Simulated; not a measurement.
# Fe9Ho3, PBE: a self-consistent calculation at fixed positions

Program: an electronic-structure code (development build), plane waves with its own PAW datasets. The cell is strained, with displaced atoms. It was generated, and needn't be a real material.

## Input

Lengths are in Å, energies in eV and positions fractional. Keys for the starting density, mixing and convergence are left out.

```yaml
crystal:
  lattice:
    - [5.046651, -0.021131, -0.034245]
    - [-2.541626, 4.538024, 0.030041]
    - [-2.584221, 1.543589, 8.195047]
  atoms:
    - { symbol: Fe, position: [0.517042, 0.501892, 0.498523] }
    - { symbol: Fe, position: [0.561398, 0.41727, 0.23249] }
    - { symbol: Fe, position: [0.577465, 0.919107, 0.229571] }
    - { symbol: Fe, position: [0.088759, 0.434305, 0.249016] }
    - { symbol: Fe, position: [0.404804, 0.577447, 0.754119] }
    - { symbol: Fe, position: [0.899243, 0.568088, 0.756719] }
    - { symbol: Fe, position: [0.407693, 0.043782, 0.766822] }
    - { symbol: Ho, position: [0.97097, 0.998802, 0.001718] }
    - { symbol: Ho, position: [0.148137, 0.858443, 0.430602] }
    - { symbol: Ho, position: [0.855805, 0.166053, 0.565897] }
    - { symbol: Fe, position: [0.341125, 0.694664, 0.996708] }
    - { symbol: Fe, position: [0.656423, 0.333295, 0.004957] }
kpoints:
  mp_grid: { grid: [4, 4, 3], shift: [0.0, 0.5, 0.5] }
magnetization:
  spin_polarized: false
scf:
  occupations: { method: fermi_dirac }
  lower_state_search: "off"
hamiltonian:
  pseudopotentials: { kind: paw }
  xc: pbe
basis:
  ecutwfc: 420
```

## Result

- Free energy: -74272.4324 eV per cell, -6189.3694 eV per atom (its zero depends on the PAW datasets)
- Energy extrapolated to zero smearing: -74271.1502 eV per cell
- Valence electrons: 207
- k-points at the start of the run: 24
- Spin: not polarised

Electrons near each atom are the smooth valence density's integral over a sphere (radii in Å: Fe 1.40, Ho 1.40). The spheres may overlap, only waves up to 11 Å⁻¹ are summed, and the values aren't ionic charges.

| Atom | Electrons |
|---|---|
| Fe 1 | 15.71 |
| Fe 2 | 15.82 |
| Fe 3 | 15.83 |
| Fe 4 | 15.77 |
| Fe 5 | 15.76 |
| Fe 6 | 15.78 |
| Fe 7 | 15.83 |
| Ho 8 | 18.99 |
| Ho 9 | 19.09 |
| Ho 10 | 19.09 |
| Fe 11 | 15.94 |
| Fe 12 | 15.82 |

Long-wave Fourier components of the smooth valence density, as its integral over the cell times exp(-iG·r), in electrons:

| h k l | d, Å | Re | Im |
|---|---|---|---|
| 0 0 1 | 8.173 | 5.47 | -0.79 |
| 0 1 0 | 4.447 | -12.9 | 2.55 |
| 1 -1 -1 | 4.364 | -11.2 | 5.89 |
| 1 0 0 | 4.317 | -16.2 | 1.34 |
| 0 1 1 | 4.255 | -0.89 | 2.52 |
| 1 0 -1 | 4.147 | -8.06 | 0.96 |
| 1 -1 0 | 4.141 | -10.3 | 1.38 |
| 0 0 2 | 4.087 | -1.05 | -1.75 |
| 0 1 -1 | 3.632 | 5.42 | 2.25 |
| 1 -1 -2 | 3.612 | -1.05 | -0.95 |
| 1 0 1 | 3.555 | -5.68 | 3.21 |
| 0 1 2 | 3.336 | 5.55 | -0.51 |
| 1 0 -2 | 3.287 | -0.14 | 3.80 |
| 1 -1 1 | 3.261 | 4.25 | -1.04 |

This state isn't known to be the ground state.
